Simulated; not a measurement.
# NaO2Cr, r2SCAN: a self-consistent calculation at fixed positions

Program: an electronic-structure code (development build), plane waves with its own PAW datasets. The cell is a crystal's, with a point defect. It was generated, and needn't be a real material.

## Input

Lengths are in Å, energies in eV and positions fractional. Keys for the starting density, mixing and convergence are left out.

```yaml
crystal:
  lattice:
    - [1.416709, 2.482025, -0.03172]
    - [-1.476452, 2.516518, -0.000689]
    - [-0.037358, -1.700715, 5.441375]
  atoms:
    - { symbol: Na, position: [0.958798, 0.01258, 0.990402] }
    - { symbol: O, position: [0.450797, 0.542775, 0.482774] }
    - { symbol: O, position: [0.241569, 0.250899, 0.680818] }
    - { symbol: Cr, position: [0.677633, 0.842507, 0.326721] }
kpoints:
  mp_grid: { grid: [7, 7, 4], shift: [0.0, 0.5, 0.5] }
magnetization:
  spin_polarized: false
scf:
  occupations: { method: fermi_dirac }
  lower_state_search: "off"
hamiltonian:
  pseudopotentials: { kind: paw }
  xc: r2scan
basis:
  ecutwfc: 500
```

## Result

- Free energy: -6000.0063 eV per cell, -1500.0016 eV per atom (its zero depends on the PAW datasets)
- Energy extrapolated to zero smearing: -5999.9261 eV per cell
- Valence electrons: 35
- k-points at the start of the run: 98
- Spin: not polarised

Electrons near each atom are the smooth valence density's integral over a sphere (radii in Å: Na 1.40, O 0.95, Cr 1.40). The spheres may overlap, only waves up to 11 Å⁻¹ are summed, and the values aren't ionic charges.

| Atom | Electrons |
|---|---|
| Na 1 | 8.86 |
| O 2 | 5.73 |
| O 3 | 5.49 |
| Cr 4 | 14.33 |

Long-wave Fourier components of the smooth valence density, as the integral over the cell of the density times exp(-iG·r), in electrons:

| h k l | d, Å | Re | Im |
|---|---|---|---|
| 0 0 1 | 5.429 | -5.34 | -5.79 |
| 0 0 2 | 2.715 | 2.51 | 5.67 |
| 0 1 0 | 2.504 | 6.89 | 3.47 |
| 1 1 -1 | 2.475 | 6.56 | -3.03 |
| 1 0 0 | 2.440 | -1.04 | 3.83 |
| 0 1 -1 | 2.408 | -1.91 | 0.12 |
| 1 0 -1 | 2.387 | 1.37 | -3.11 |
| 1 1 0 | 2.380 | -1.96 | 2.08 |
| 0 1 1 | 2.160 | 15.3 | -5.51 |
| 1 1 -2 | 2.142 | 15.8 | 2.61 |
| 1 0 1 | 2.093 | 17.8 | 4.27 |
| 1 0 -2 | 1.996 | 11.0 | 1.56 |
| 0 1 -2 | 1.986 | 7.29 | -3.86 |
| 1 1 1 | 1.970 | 7.28 | 3.58 |

This state isn't known to be the ground state. Spin polarisation was switched off, and a magnetic state may lie much lower.
